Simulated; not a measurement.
# KF3V, HSE06: a self-consistent calculation at fixed positions

Program: an electronic-structure code (development build), plane waves with its own PAW datasets. The cell is a known structure type with other elements put in, at an estimated volume. It was generated, and needn't be a real material.

## Input

Lengths are in Å, energies in eV and positions fractional. Keys for the starting density, mixing and convergence are left out.

```yaml
crystal:
  lattice:
    - [4.11934, 0.0, 0.0]
    - [0.0, 4.11934, 0.0]
    - [0.0, 0.0, 4.11934]
  atoms:
    - { symbol: K, position: [0.0, 0.0, 0.0] }
    - { symbol: F, position: [0.5, 0.5, 0.0] }
    - { symbol: F, position: [0.0, 0.5, 0.5] }
    - { symbol: F, position: [0.5, 0.0, 0.5] }
    - { symbol: V, position: [0.5, 0.5, 0.5] }
kpoints:
  mp_grid: { grid: [3, 3, 3], shift: [0, 0, 0] }
magnetization:
  spin_polarized: false
scf:
  occupations: { method: gaussian, width: 0.1772 }
hamiltonian:
  pseudopotentials: { kind: paw }
  xc: hse06
basis:
  ecutwfc: 420
```

## Result

The hybrid ran on the mesh above. Its free energy and density were then corrected to a 5×5×5 mesh, by adding the change that a PBE run showed between the two meshes.

- Free energy: -6877.1433 eV per cell, -1375.4287 eV per atom (its zero depends on the PAW datasets)
- Valence electrons: 43
- k-points at the start of the run: 4
- Spin: not polarised

Electrons near each atom are the smooth valence density's integral over a sphere (radii in Å: K 1.40, F 0.96, V 1.40). The spheres may overlap, only waves up to 11 Å⁻¹ are summed, and the values aren't ionic charges.

| Atom | Electrons |
|---|---|
| K 1 | 7.84 |
| F 2 | 6.77 |
| F 3 | 6.77 |
| F 4 | 6.77 |
| V 5 | 12.37 |

Long-wave Fourier components of the smooth valence density, as its integral over the cell times exp(-iG·r), in electrons:

| h k l | d, Å | Re | Im |
|---|---|---|---|
| 0 0 1 | 4.119 | -9.83 | 0.00 |
| 0 1 0 | 4.119 | -9.83 | 0.00 |
| 1 0 0 | 4.119 | -9.83 | 0.00 |
| 0 1 1 | 2.913 | 7.66 | 0.00 |
| 0 1 -1 | 2.913 | 7.66 | 0.00 |
| 1 0 1 | 2.913 | 7.66 | 0.00 |
| 1 0 -1 | 2.913 | 7.66 | 0.00 |
| 1 1 0 | 2.913 | 7.66 | 0.00 |
| 1 -1 0 | 2.913 | 7.66 | 0.00 |
| 1 1 1 | 2.378 | 11.1 | 0.00 |
| 1 1 -1 | 2.378 | 11.1 | 0.00 |
| 1 -1 1 | 2.378 | 11.1 | 0.00 |
| 1 -1 -1 | 2.378 | 11.1 | 0.00 |
| 0 0 2 | 2.060 | 21.5 | 0.00 |

This state isn't known to be the ground state.
